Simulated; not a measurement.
# V10Cl20, r2SCAN: a self-consistent calculation at fixed positions

Program: an electronic-structure code (development build), plane waves with its own PAW datasets. The cell is a slab in vacuum. It was generated, and needn't be a real material.

## Input

Lengths are in Å, energies in eV and positions fractional. Keys for the starting density, mixing and convergence are left out.

```yaml
crystal:
  lattice:
    - [3.637152, 0.0, 0.0]
    - [1.834107, 3.110925, 0.0]
    - [0.0, 0.0, 72.83161416]
  atoms:
    - { symbol: V, position: [0.904749, 0.037124, 0.13336454] }
    - { symbol: V, position: [0.937265, 0.001271, 0.21237297] }
    - { symbol: V, position: [0.874176, 0.099061, 0.29568156] }
    - { symbol: V, position: [0.825471, 0.099518, 0.37659569] }
    - { symbol: V, position: [0.822662, 0.12788, 0.45501876] }
    - { symbol: V, position: [0.772532, 0.163238, 0.53743985] }
    - { symbol: V, position: [0.742778, 0.134651, 0.62016593] }
    - { symbol: V, position: [0.716118, 0.174296, 0.70012721] }
    - { symbol: V, position: [0.693461, 0.126131, 0.78079224] }
    - { symbol: V, position: [0.670941, 0.16171, 0.86117217] }
    - { symbol: Cl, position: [0.236122, 0.397446, 0.15578412] }
    - { symbol: Cl, position: [0.285146, 0.392211, 0.2341712] }
    - { symbol: Cl, position: [0.200753, 0.343816, 0.31350167] }
    - { symbol: Cl, position: [0.276911, 0.426786, 0.39513755] }
    - { symbol: Cl, position: [0.16583, 0.40219, 0.47675638] }
    - { symbol: Cl, position: [0.120573, 0.484746, 0.56173199] }
    - { symbol: Cl, position: [0.074034, 0.432713, 0.64170748] }
    - { symbol: Cl, position: [0.998096, 0.503485, 0.72037871] }
    - { symbol: Cl, position: [0.079518, 0.470597, 0.80302238] }
    - { symbol: Cl, position: [0.933387, 0.594348, 0.88329244] }
    - { symbol: Cl, position: [0.660908, 0.733553, 0.11670756] }
    - { symbol: Cl, position: [0.620127, 0.690482, 0.19702403] }
    - { symbol: Cl, position: [0.598795, 0.689737, 0.27500761] }
    - { symbol: Cl, position: [0.497864, 0.772798, 0.35511192] }
    - { symbol: Cl, position: [0.508532, 0.806112, 0.4363964] }
    - { symbol: Cl, position: [0.478794, 0.767023, 0.52028939] }
    - { symbol: Cl, position: [0.481194, 0.785975, 0.59805228] }
    - { symbol: Cl, position: [0.382093, 0.796789, 0.68010208] }
    - { symbol: Cl, position: [0.371804, 0.823622, 0.76092244] }
    - { symbol: Cl, position: [0.289302, 0.910516, 0.84226565] }
kpoints:
  mp_grid: { grid: [6, 6, 1], shift: [0.0, 0.5, 0.0] }
magnetization:
  spin_polarized: false
scf:
  occupations: { method: fermi_dirac }
  lower_state_search: "off"
hamiltonian:
  pseudopotentials: { kind: paw }
  xc: r2scan
efield:
  axis: 3
  dipole_correction: true
basis:
  ecutwfc: 500
```

## Result

- Free energy: -50867.8969 eV per cell, -1695.5966 eV per atom (its zero depends on the PAW datasets)
- Energy extrapolated to zero smearing: -50867.0439 eV per cell
- Valence electrons: 270
- k-points at the start of the run: 18
- Spin: not polarised

Electrons near each atom are the smooth valence density's integral over a sphere (radii in Å: V 1.40, Cl 1.28). The spheres may overlap, only waves up to 11 Å⁻¹ are summed, and the values aren't ionic charges.

| Atom | Electrons |
|---|---|
| V 1 | 12.07 |
| V 2 | 12.04 |
| V 3 | 12.01 |
| V 4 | 11.96 |
| V 5 | 11.83 |
| V 6 | 11.85 |
| V 7 | 11.68 |
| V 8 | 11.83 |
| V 9 | 11.75 |
| V 10 | 11.85 |
| Cl 11 | 6.21 |
| Cl 12 | 6.23 |
| Cl 13 | 6.33 |
| Cl 14 | 6.33 |
| Cl 15 | 6.22 |
| Cl 16 | 6.17 |
| Cl 17 | 6.21 |
| Cl 18 | 6.25 |
| Cl 19 | 6.21 |
| Cl 20 | 6.22 |
| Cl 21 | 6.40 |
| Cl 22 | 6.37 |
| Cl 23 | 6.25 |
| Cl 24 | 6.22 |
| Cl 25 | 6.28 |
| Cl 26 | 6.33 |
| Cl 27 | 6.20 |
| Cl 28 | 6.25 |
| Cl 29 | 6.25 |
| Cl 30 | 6.28 |

Long-wave Fourier components of the smooth valence density, as the integral over the cell of the density times exp(-iG·r), in electrons:

| h k l | d, Å | Re | Im |
|---|---|---|---|
| 0 0 1 | 72.832 | -59.8 | -1.09 |
| 0 0 2 | 36.416 | -51.9 | -1.38 |
| 0 0 3 | 24.277 | -35.8 | -1.16 |
| 0 0 4 | 18.208 | -20.8 | 0.46 |
| 0 0 5 | 14.566 | -1.70 | -0.15 |
| 0 0 6 | 12.139 | 10.2 | -0.07 |
| 0 0 7 | 10.405 | 20.3 | 1.90 |
| 0 0 8 | 9.104 | 17.2 | 0.88 |
| 0 0 9 | 8.092 | 18.5 | 3.94 |
| 0 0 10 | 7.283 | 7.29 | -0.19 |
| 0 0 11 | 6.621 | -11.2 | -4.89 |
| 0 0 12 | 6.069 | -102 | -18.0 |
| 0 0 13 | 5.602 | 57.8 | 18.0 |
| 0 0 14 | 5.202 | 21.2 | 2.49 |

This state isn't known to be the ground state.
